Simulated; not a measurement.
# Ru2Pb4, PBEsol with spin-orbit coupling: a self-consistent calculation at fixed positions

Program: an electronic-structure code (development build), plane waves with its own PAW datasets. The cell is a known structure type with other elements put in, then strained and with its atoms displaced. It was generated, and needn't be a real material.

## Input

Lengths are in Å, energies in eV and positions fractional. Keys for the starting density, mixing and convergence are left out.

```yaml
crystal:
  lattice:
    - [6.135585, -0.111733, 0.002]
    - [-0.111733, 6.2623, 0.024694]
    - [0.001379, 0.017023, 4.186639]
  atoms:
    - { symbol: Ru, position: [0.00361, 0.008001, 0.955689], spin: 2, spin_axis: [0.99983, -0.01821, 0.00033] }
    - { symbol: Ru, position: [0.470409, 0.501066, 0.50828], spin: 2, spin_axis: [0.99983, -0.01821, 0.00033] }
    - { symbol: Pb, position: [0.375048, 0.281057, 0.019335] }
    - { symbol: Pb, position: [0.172365, 0.863574, 0.487217] }
    - { symbol: Pb, position: [0.625219, 0.709475, 0.057891] }
    - { symbol: Pb, position: [0.831339, 0.173312, 0.512026] }
kpoints:
  mp_grid: { grid: [3, 3, 4], shift: [0.0, 0.0, 0.0] }
magnetization:
  noncollinear: true
  spin_orbit: true
scf:
  occupations: { method: fermi_dirac, width: 0.0146 }
hamiltonian:
  pseudopotentials: { kind: paw_fr }
  xc: pbesol
basis:
  ecutwfc: 420
```

## Result

- Free energy: -58801.8676 eV per cell, -9800.3113 eV per atom (its zero depends on the PAW datasets)
- Energy extrapolated to zero smearing: -58801.8664 eV per cell
- Valence electrons: 88
- k-points at the start of the run: 36
- Spin: spinor wavefunctions, with every site's spin moment under 0.01 μB

Electrons near each atom are the smooth valence density's integral over a sphere (radii in Å: Ru 1.40, Pb 1.40). The spheres may overlap, only waves up to 11 Å⁻¹ are summed, and the values aren't ionic charges.

| Atom | Electrons |
|---|---|
| Ru 1 | 15.48 |
| Ru 2 | 15.30 |
| Pb 3 | 12.23 |
| Pb 4 | 12.28 |
| Pb 5 | 12.18 |
| Pb 6 | 12.24 |

Long-wave Fourier components of the smooth valence density, as its integral over the cell times exp(-iG·r), in electrons:

| h k l | d, Å | Re | Im |
|---|---|---|---|
| 0 1 0 | 6.259 | 7.91 | -2.31 |
| 1 0 0 | 6.133 | -5.09 | -3.04 |
| 1 -1 0 | 4.462 | 33.1 | 1.25 |
| 1 1 0 | 4.304 | 33.8 | -1.54 |
| 0 0 1 | 4.186 | -1.08 | -0.69 |
| 0 1 1 | 3.493 | 11.4 | 3.26 |
| 0 1 -1 | 3.467 | 5.08 | -3.42 |
| 1 0 1 | 3.459 | 1.88 | 6.87 |
| 1 0 -1 | 3.456 | 1.06 | -3.89 |
| 0 2 0 | 3.130 | 0.37 | -0.67 |
| 2 0 0 | 3.066 | 10.7 | 3.29 |
| 1 -1 -1 | 3.061 | 19.4 | -1.52 |
| 1 -1 1 | 3.045 | 18.6 | -1.44 |
| 1 1 1 | 3.010 | -24.2 | 4.61 |

This state isn't known to be the ground state.
